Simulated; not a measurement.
# CaCrO2, HSE06: a self-consistent calculation at fixed positions

Program: an electronic-structure code (development build), plane waves with its own PAW datasets. The cell is a known structure type with other elements put in, at an estimated volume. It was generated, and needn't be a real material.

## Input

Lengths are in Å, energies in eV and positions fractional. Keys for the starting density, mixing and convergence are left out.

```yaml
crystal:
  lattice:
    - [3.88442282, 0.0, 0.0]
    - [0.0, 3.88442282, 0.0]
    - [0.0, 0.0, 3.34884077]
  atoms:
    - { symbol: Ca, position: [0.5, 0.5, 0.5] }
    - { symbol: Cr, position: [0.0, 0.0, 0.0], spin: 3.0 }
    - { symbol: O, position: [0.5, 0.0, 0.0] }
    - { symbol: O, position: [0.0, 0.5, 0.0] }
kpoints:
  mp_grid: { grid: [3, 3, 3], shift: [0, 0, 0] }
magnetization:
  spin_polarized: true
scf:
  occupations: { method: fermi_dirac, width: 0.1367 }
hamiltonian:
  pseudopotentials: { kind: paw }
  xc: hse06
basis:
  ecutwfc: 420
```

## Result

The hybrid ran on the mesh above. Its free energy and density were then corrected to a 5×5×5 mesh, by adding the change that a PBE run showed between the two meshes.

- Free energy: -6333.2625 eV per cell, -1583.3156 eV per atom (its zero depends on the PAW datasets)
- Valence electrons: 36
- k-points at the start of the run: 6
- Spin: collinear
- Total spin moment of the cell: about 3.7 μB

Electrons near each atom are the smooth valence density's integral over a sphere (radii in Å: Ca 1.40, Cr 1.40, O 0.95). The spheres may overlap, only waves up to 11 Å⁻¹ are summed, and the values aren't ionic charges. The spin moments are the program's own, from other spheres that don't overlap.

| Atom | Electrons | Spin moment, μB |
|---|---|---|
| Ca 1 | 8.46 | 0.02 |
| Cr 2 | 13.98 | 2.82 |
| O 3 | 5.78 | 0.05 |
| O 4 | 5.78 | 0.05 |

Long-wave Fourier components of the smooth valence density, as its integral over the cell times exp(-iG·r), in electrons:

| h k l | d, Å | Re | Im |
|---|---|---|---|
| 0 1 0 | 3.884 | 3.94 | 0.00 |
| 1 0 0 | 3.884 | 3.94 | 0.00 |
| 0 0 1 | 3.349 | 13.6 | 0.00 |
| 1 1 0 | 2.747 | 5.43 | 0.00 |
| 1 -1 0 | 2.747 | 5.43 | 0.00 |
| 0 1 1 | 2.536 | 13.1 | 0.00 |
| 0 1 -1 | 2.536 | 13.1 | 0.00 |
| 1 0 1 | 2.536 | 13.1 | 0.00 |
| 1 0 -1 | 2.536 | 13.1 | 0.00 |
| 1 1 1 | 2.124 | -3.37 | 0.00 |
| 1 1 -1 | 2.124 | -3.37 | 0.00 |
| 1 -1 1 | 2.124 | -3.37 | 0.00 |
| 1 -1 -1 | 2.124 | -3.37 | 0.00 |
| 0 2 0 | 1.942 | 15.7 | 0.00 |

This state isn't known to be the ground state. A hybrid can settle in a wrong state on a partly filled d or f shell, so these values are doubtful.
